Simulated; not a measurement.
# InNSc3, PBE: a self-consistent calculation at fixed positions

Program: an electronic-structure code (development build), plane waves with its own PAW datasets. The cell matches entry 1533894 of the Crystallography Open Database, at 0.993 times its volume per atom.

## Input

Lengths are in Å, energies in eV and positions fractional. Keys for the starting density, mixing and convergence are left out.

```yaml
crystal:
  lattice:
    - [4.437516, 0.0, 0.0]
    - [0.0, 4.437516, 0.0]
    - [0.0, 0.0, 4.437516]
  atoms:
    - { symbol: In, position: [0.0, 0.0, 0.0] }
    - { symbol: "N", position: [0.5, 0.5, 0.5] }
    - { symbol: Sc, position: [0.5, 0.5, 0.0] }
    - { symbol: Sc, position: [0.0, 0.5, 0.5] }
    - { symbol: Sc, position: [0.5, 0.0, 0.5] }
kpoints:
  mp_grid: { grid: [4, 4, 4], shift: [0.5, 0.5, 0.5] }
magnetization:
  spin_polarized: false
scf:
  occupations: { method: fermi_dirac }
  lower_state_search: "off"
hamiltonian:
  pseudopotentials: { kind: paw }
  xc: pbe
basis:
  ecutwfc: 420
```

## Result

- Free energy: -12394.9065 eV per cell, -2478.9813 eV per atom (its zero depends on the PAW datasets)
- Energy extrapolated to zero smearing: -12394.8609 eV per cell
- Valence electrons: 51
- k-points at the start of the run: 4
- Spin: not polarised

Electrons near each atom are the smooth valence density's integral over a sphere (radii in Å: In 1.40, N 1.02, Sc 1.40). The spheres may overlap, only waves up to 11 Å⁻¹ are summed, and the values aren't ionic charges.

| Atom | Electrons |
|---|---|
| In 1 | 11.67 |
| N 2 | 4.93 |
| Sc 3 | 9.73 |
| Sc 4 | 9.73 |
| Sc 5 | 9.73 |

Long-wave Fourier components of the smooth valence density, as its integral over the cell times exp(-iG·r), in electrons:

| h k l | d, Å | Re | Im |
|---|---|---|---|
| 0 0 1 | 4.438 | -2.54 | 0.00 |
| 0 1 0 | 4.438 | -2.54 | 0.00 |
| 1 0 0 | 4.438 | -2.54 | 0.00 |
| 0 1 1 | 3.138 | 4.92 | 0.00 |
| 0 1 -1 | 3.138 | 4.92 | 0.00 |
| 1 0 1 | 3.138 | 4.92 | 0.00 |
| 1 0 -1 | 3.138 | 4.92 | 0.00 |
| 1 1 0 | 3.138 | 4.92 | 0.00 |
| 1 -1 0 | 3.138 | 4.92 | 0.00 |
| 1 1 1 | 2.562 | 19.8 | 0.00 |
| 1 1 -1 | 2.562 | 19.8 | 0.00 |
| 1 -1 1 | 2.562 | 19.8 | 0.00 |
| 1 -1 -1 | 2.562 | 19.8 | 0.00 |
| 0 0 2 | 2.219 | 21.9 | 0.00 |

This state isn't known to be the ground state.
